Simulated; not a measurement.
# DyPd3, PBE: a self-consistent calculation at fixed positions

Program: an electronic-structure code (development build), plane waves with its own PAW datasets. The cell matches entry 1527347 of the Crystallography Open Database, at 1.006 times its volume per atom.

## Input

Lengths are in Å, energies in eV and positions fractional. Keys for the starting density, mixing and convergence are left out.

```yaml
crystal:
  lattice:
    - [4.07390458, 0.0, 0.0]
    - [0.0, 4.07390458, 0.0]
    - [0.0, 0.0, 4.07390458]
  symmetry: { detect: false, time_reversal: true }
  atoms:
    - { symbol: Dy, position: [0.0, 0.0, 0.0], spin: 5.0 }
    - { symbol: Pd, position: [0.0, 0.5, 0.5], spin: 1.0 }
    - { symbol: Pd, position: [0.5, 0.0, 0.5], spin: 1.0 }
    - { symbol: Pd, position: [0.5, 0.5, 0.0], spin: 1.0 }
kpoints:
  mp_grid: { grid: [5, 5, 5], shift: [0.5, 0.5, 0.5] }
magnetization:
  spin_polarized: true
scf:
  occupations: { method: fermi_dirac }
  lower_state_search: standard
hamiltonian:
  pseudopotentials: { kind: paw }
  xc: pbe
basis:
  ecutwfc: 420
```

## Result

- Free energy: -31527.0424 eV per cell, -7881.7606 eV per atom (its zero depends on the PAW datasets)
- Energy extrapolated to zero smearing: -31526.9335 eV per cell
- Valence electrons: 74
- k-points at the start of the run: 63
- Spin: collinear
- Total spin moment of the cell: about 4.9 μB

Electrons near each atom are the smooth valence density's integral over a sphere (radii in Å: Dy 1.40, Pd 1.40). The spheres may overlap, only waves up to 11 Å⁻¹ are summed, and the values aren't ionic charges. The spin moments are the program's own, from other spheres that don't overlap.

| Atom | Electrons | Spin moment, μB |
|---|---|---|
| Dy 1 | 18.01 | 4.83 |
| Pd 2 | 17.37 | 0.03 |
| Pd 3 | 17.37 | 0.03 |
| Pd 4 | 17.37 | 0.03 |

Long-wave Fourier components of the smooth valence density, as its integral over the cell times exp(-iG·r), in electrons:

| h k l | d, Å | Re | Im |
|---|---|---|---|
| 0 0 1 | 4.074 | 0.96 | 0.00 |
| 0 1 0 | 4.074 | 0.96 | 0.00 |
| 1 0 0 | 4.074 | 0.96 | 0.00 |
| 0 1 1 | 2.881 | 0.91 | 0.00 |
| 0 1 -1 | 2.881 | 0.91 | 0.00 |
| 1 0 1 | 2.881 | 0.91 | 0.00 |
| 1 0 -1 | 2.881 | 0.91 | 0.00 |
| 1 1 0 | 2.881 | 0.91 | 0.00 |
| 1 -1 0 | 2.881 | 0.91 | 0.00 |
| 1 1 1 | 2.352 | 37.7 | 0.00 |
| 1 1 -1 | 2.352 | 37.7 | 0.00 |
| 1 -1 1 | 2.352 | 37.7 | 0.00 |
| 1 -1 -1 | 2.352 | 37.7 | 0.00 |
| 0 0 2 | 2.037 | 31.5 | 0.00 |

This state isn't known to be the ground state. An open f shell has many self-consistent states, and a run often ends in a higher one.
